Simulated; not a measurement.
# F6Cs2Co, a composed functional: a self-consistent calculation at fixed positions

Program: an electronic-structure code (development build), plane waves with its own PAW datasets. The cell is a known structure type with other elements put in, at an estimated volume. It was generated, and needn't be a real material.

## Input

Lengths are in Å, energies in eV and positions fractional. Keys for the starting density, mixing and convergence are left out.

```yaml
crystal:
  lattice:
    - [0.0, 4.335438, 4.335438]
    - [4.335438, 0.0, 4.335438]
    - [4.335438, 4.335438, 0.0]
  atoms:
    - { symbol: F, position: [0.805, 0.195, 0.195] }
    - { symbol: F, position: [0.195, 0.805, 0.195] }
    - { symbol: F, position: [0.195, 0.805, 0.805] }
    - { symbol: F, position: [0.805, 0.195, 0.805] }
    - { symbol: F, position: [0.195, 0.195, 0.805] }
    - { symbol: F, position: [0.805, 0.805, 0.195] }
    - { symbol: Cs, position: [0.25, 0.25, 0.25] }
    - { symbol: Cs, position: [0.75, 0.75, 0.75] }
    - { symbol: Co, position: [0.0, 0.0, 0.0] }
kpoints:
  mp_grid: { grid: [4, 4, 4], shift: [0.0, 0.0, 0.0] }
magnetization:
  spin_polarized: false
scf:
  occupations: { method: fermi_dirac }
  lower_state_search: "off"
hamiltonian:
  pseudopotentials: { kind: paw }
  xc: { exchange: rpbe, correlation: pbe }
basis:
  ecutwfc: 420
```

## Result

- Free energy: -21356.9080 eV per cell, -2372.9898 eV per atom (its zero depends on the PAW datasets)
- Energy extrapolated to zero smearing: -21356.7763 eV per cell
- Valence electrons: 77
- k-points at the start of the run: 8
- Spin: not polarised

Electrons near each atom are the smooth valence density's integral over a sphere (radii in Å: F 0.96, Cs 1.40, Co 1.39). The spheres may overlap, only waves up to 11 Å⁻¹ are summed, and the values aren't ionic charges.

| Atom | Electrons |
|---|---|
| F 1 | 6.78 |
| F 2 | 6.78 |
| F 3 | 6.78 |
| F 4 | 6.78 |
| F 5 | 6.78 |
| F 6 | 6.78 |
| Cs 7 | 6.74 |
| Cs 8 | 6.74 |
| Co 9 | 20.97 |

Long-wave Fourier components of the smooth valence density, as its integral over the cell times exp(-iG·r), in electrons:

| h k l | d, Å | Re | Im |
|---|---|---|---|
| 0 0 1 | 5.006 | 27.9 | 0.00 |
| 0 1 0 | 5.006 | 27.9 | 0.00 |
| 1 0 0 | 5.006 | 27.9 | 0.00 |
| 1 1 1 | 5.006 | 27.9 | 0.00 |
| 0 1 1 | 4.335 | 19.3 | 0.00 |
| 1 0 1 | 4.335 | 19.3 | 0.00 |
| 1 1 0 | 4.335 | 19.3 | 0.00 |
| 1 2 1 | 3.066 | 12.7 | 0.00 |
| 2 1 1 | 3.066 | 12.7 | 0.00 |
| 0 1 -1 | 3.066 | 12.7 | 0.00 |
| 1 0 -1 | 3.066 | 12.7 | 0.00 |
| 1 1 2 | 3.066 | 12.7 | 0.00 |
| 1 -1 0 | 3.066 | 12.7 | 0.00 |
| 0 1 2 | 2.614 | 9.54 | 0.00 |

This state isn't known to be the ground state.
